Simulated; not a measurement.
# C3SiH6, B3LYP: a self-consistent calculation at fixed positions

Program: an electronic-structure code (development build), plane waves with its own PAW datasets. The system is an isolated atom, molecule or cluster in a periodic box.

## Input

Lengths are in Å, energies in eV and positions fractional. Keys for the starting density, mixing and convergence are left out.

```yaml
crystal:
  lattice:
    - [12.922493, 0.0, 0.0]
    - [0.0, 10.336389, 0.0]
    - [0.0, 0.0, 12.090455]
  atoms:
    - { symbol: C, position: [0.375089777, 0.582762656, 0.402042656] }
    - { symbol: Si, position: [0.464765814, 0.551719023, 0.499141232] }
    - { symbol: C, position: [0.548934041, 0.517943095, 0.593879041] }
    - { symbol: C, position: [0.652683251, 0.460161876, 0.561453347] }
    - { symbol: H, position: [0.387807333, 0.557572786, 0.323192458] }
    - { symbol: H, position: [0.302383123, 0.621962406, 0.427207103] }
    - { symbol: H, position: [0.534963809, 0.539518833, 0.676807542] }
    - { symbol: H, position: [0.695090339, 0.530404838, 0.510144865] }
    - { symbol: H, position: [0.639829479, 0.378037594, 0.509771115] }
    - { symbol: H, position: [0.697616877, 0.437917296, 0.630441046] }
kpoints:
  mp_grid: { grid: [1, 1, 1], shift: [0, 0, 0] }
magnetization:
  spin_polarized: false
scf:
  occupations: { method: fermi_dirac }
hamiltonian:
  pseudopotentials: { kind: paw }
  xc: b3lyp
basis:
  ecutwfc: 420
```

## Result

- Free energy: -1488.7020 eV per cell, -148.8702 eV per atom (its zero depends on the PAW datasets)
- Valence electrons: 22
- k-points at the start of the run: 1
- Spin: not polarised

Electrons near each atom are the smooth valence density's integral over a sphere (radii in Å: C 1.06, Si 1.40, H 0.66). The spheres may overlap, only waves up to 11 Å⁻¹ are summed, and the values aren't ionic charges.

| Atom | Electrons |
|---|---|
| C 1 | 4.45 |
| Si 2 | 4.26 |
| C 3 | 4.51 |
| C 4 | 4.68 |
| H 5 | 0.97 |
| H 6 | 0.87 |
| H 7 | 0.91 |
| H 8 | 0.88 |
| H 9 | 0.92 |
| H 10 | 0.94 |

Long-wave Fourier components of the smooth valence density, as its integral over the cell times exp(-iG·r), in electrons:

| h k l | d, Å | Re | Im |
|---|---|---|---|
| 1 0 0 | 12.922 | -15.6 | 1.99 |
| 0 0 1 | 12.091 | -18.0 | 1.73 |
| 0 1 0 | 10.336 | -19.2 | 2.90 |
| 1 0 1 | 8.829 | 7.30 | -3.70 |
| 1 0 -1 | 8.829 | 18.0 | -0.49 |
| 1 1 0 | 8.072 | 17.2 | -4.71 |
| 1 -1 0 | 8.072 | 10.1 | 0.20 |
| 0 1 1 | 7.857 | 17.6 | -4.15 |
| 0 1 -1 | 7.857 | 13.7 | -0.15 |
| 1 1 1 | 6.713 | -10.4 | 5.00 |
| 1 1 -1 | 6.713 | -17.6 | 3.16 |
| 1 -1 1 | 6.713 | -2.46 | 3.02 |
| 1 -1 -1 | 6.713 | -13.8 | -2.16 |
| 2 0 0 | 6.461 | 3.05 | -1.44 |

This state isn't known to be the ground state.
